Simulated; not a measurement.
# Cu2Br2, PBE: a self-consistent calculation at fixed positions

Program: an electronic-structure code (development build), plane waves with its own PAW datasets. The cell is strained, with displaced atoms. It was generated, and needn't be a real material.

## Input

Lengths are in Å, energies in eV and positions fractional. Keys for the starting density, mixing and convergence are left out.

```yaml
crystal:
  lattice:
    - [-2.914199, 0.006294, 2.96594]
    - [2.922641, -0.024778, 2.974383]
    - [-0.031072, 5.894539, -0.018484]
  atoms:
    - { symbol: Cu, position: [0.955716, 0.000651, 0.989533], spin: 1, spin_axis: [0.16416, -0.06409, 0.98435] }
    - { symbol: Cu, position: [0.523429, 0.518075, 0.51734], spin: 1, spin_axis: [0.53747, -0.33864, -0.7723] }
    - { symbol: Br, position: [0.971836, 0.536175, 0.250119] }
    - { symbol: Br, position: [0.530397, 0.031987, 0.733609] }
kpoints:
  mp_grid: { grid: [4, 4, 3], shift: [0.0, 0.5, 0.0] }
magnetization:
  noncollinear: true
  spin_orbit: false
scf:
  occupations: { method: fermi_dirac }
hamiltonian:
  pseudopotentials: { kind: paw }
  xc: pbe
basis:
  ecutwfc: 420
```

## Result

- Free energy: -18817.4622 eV per cell, -4704.3655 eV per atom (its zero depends on the PAW datasets)
- Energy extrapolated to zero smearing: -18817.4617 eV per cell
- Valence electrons: 52
- k-points at the start of the run: 24
- Spin: spinor wavefunctions, with every site's spin moment under 0.01 μB

Electrons near each atom are the smooth valence density's integral over a sphere (radii in Å: Cu 1.40, Br 1.40). The spheres may overlap, only waves up to 11 Å⁻¹ are summed, and the values aren't ionic charges.

| Atom | Electrons |
|---|---|
| Cu 1 | 18.34 |
| Cu 2 | 18.40 |
| Br 3 | 6.13 |
| Br 4 | 6.19 |

Long-wave Fourier components of the smooth valence density, as the integral over the cell of the density times exp(-iG·r), in electrons:

| h k l | d, Å | Re | Im |
|---|---|---|---|
| 0 0 1 | 5.894 | -0.51 | 3.01 |
| 0 1 0 | 4.169 | 0.11 | 1.91 |
| 1 0 0 | 4.157 | -0.43 | 8.53 |
| 0 1 -1 | 3.423 | 28.9 | -7.90 |
| 1 0 1 | 3.402 | 29.6 | -5.58 |
| 1 0 -1 | 3.392 | 30.7 | 9.36 |
| 0 1 1 | 3.385 | 31.3 | 4.36 |
| 1 1 0 | 2.970 | 22.7 | 1.41 |
| 0 0 2 | 2.947 | 23.1 | -1.79 |
| 1 -1 0 | 2.918 | 23.1 | 2.44 |
| 1 1 -1 | 2.659 | 0.78 | 4.69 |
| 1 1 1 | 2.646 | -0.37 | 9.67 |
| 1 -1 1 | 2.626 | -1.28 | 6.49 |
| 1 -1 -1 | 2.604 | 0.72 | 2.07 |

This state isn't known to be the ground state.
